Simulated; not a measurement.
# Nd2Mn4Si4, PBE: a self-consistent calculation at fixed positions

Program: an electronic-structure code (development build), plane waves with its own PAW datasets. The cell matches entry 1008547 of the Crystallography Open Database, at 1.011 times its volume per atom.

## Input

Lengths are in Å, energies in eV and positions fractional. Keys for the starting density, mixing and convergence are left out.

```yaml
crystal:
  lattice:
    - [0.0, 4.01052824, 0.0]
    - [2.00526412, -2.00526412, 5.25804741]
    - [-4.01052824, 0.0, 10.51609482]
  atoms:
    - { symbol: Nd, position: [0.0, 0.0, 0.0], spin: 3.0 }
    - { symbol: Nd, position: [0.5, 0.0, 0.5], spin: -3.0 }
    - { symbol: Mn, position: [0.125, 0.25, 0.625], spin: 4.5 }
    - { symbol: Mn, position: [0.625, 0.25, 0.125], spin: -4.5 }
    - { symbol: Mn, position: [0.375, 0.75, 0.875], spin: 4.5 }
    - { symbol: Mn, position: [0.875, 0.75, 0.375], spin: -4.5 }
    - { symbol: Si, position: [0.18985, 0.3797, 0.18985], spin: 0.0 }
    - { symbol: Si, position: [0.68985, 0.3797, 0.68985], spin: 0.0 }
    - { symbol: Si, position: [0.31015, 0.6203, 0.31015], spin: 0.0 }
    - { symbol: Si, position: [0.81015, 0.6203, 0.81015], spin: 0.0 }
kpoints:
  mp_grid: { grid: [5, 5, 3], shift: [0.0, 0.0, 0.5] }
magnetization:
  spin_polarized: true
scf:
  occupations: { method: fermi_dirac }
hamiltonian:
  pseudopotentials: { kind: paw }
  xc: pbe
basis:
  ecutwfc: 420
```

## Result

- Free energy: -32806.1357 eV per cell, -3280.6136 eV per atom (its zero depends on the PAW datasets)
- Energy extrapolated to zero smearing: -32805.9609 eV per cell
- Valence electrons: 104
- k-points at the start of the run: 24
- Spin: collinear
- Total spin moment of the cell: about -1.3 μB

Electrons near each atom are the smooth valence density's integral over a sphere (radii in Å: Nd 1.40, Mn 1.40, Si 1.40). The spheres may overlap, only waves up to 11 Å⁻¹ are summed, and the values aren't ionic charges. The spin moments are the program's own, from other spheres that don't overlap.

| Atom | Electrons | Spin moment, μB |
|---|---|---|
| Nd 1 | 11.57 | 3.22 |
| Nd 2 | 11.57 | 3.22 |
| Mn 3 | 14.64 | -2.06 |
| Mn 4 | 14.64 | -2.06 |
| Mn 5 | 14.64 | -2.06 |
| Mn 6 | 14.64 | -2.06 |
| Si 7 | 3.66 | 0.07 |
| Si 8 | 3.66 | 0.07 |
| Si 9 | 3.66 | 0.07 |
| Si 10 | 3.66 | 0.07 |

Long-wave Fourier components of the smooth valence density, as its integral over the cell times exp(-iG·r), in electrons:

| h k l | d, Å | Re | Im |
|---|---|---|---|
| 0 1 2 | 5.258 | -30.9 | 0.00 |
| 0 0 2 | 3.747 | 11.5 | 0.00 |
| 0 1 0 | 3.747 | 11.5 | 0.00 |
| 1 0 1 | 3.747 | 11.5 | 0.00 |
| 1 -1 -1 | 3.747 | 11.5 | 0.00 |
| 1 0 -1 | 2.836 | -24.3 | 0.00 |
| 1 -1 1 | 2.836 | -24.3 | 0.00 |
| 0 1 4 | 2.639 | 12.8 | 0.00 |
| 0 2 2 | 2.639 | 12.8 | 0.00 |
| 1 1 3 | 2.639 | 12.8 | 0.00 |
| 1 -2 -3 | 2.639 | 12.8 | 0.00 |
| 0 2 4 | 2.629 | 45.8 | 0.00 |
| 1 0 3 | 2.496 | 46.5 | 0.00 |
| 1 1 1 | 2.496 | 46.5 | 0.00 |

This state isn't known to be the ground state. An open f shell has many self-consistent states, and a run often ends in a higher one.
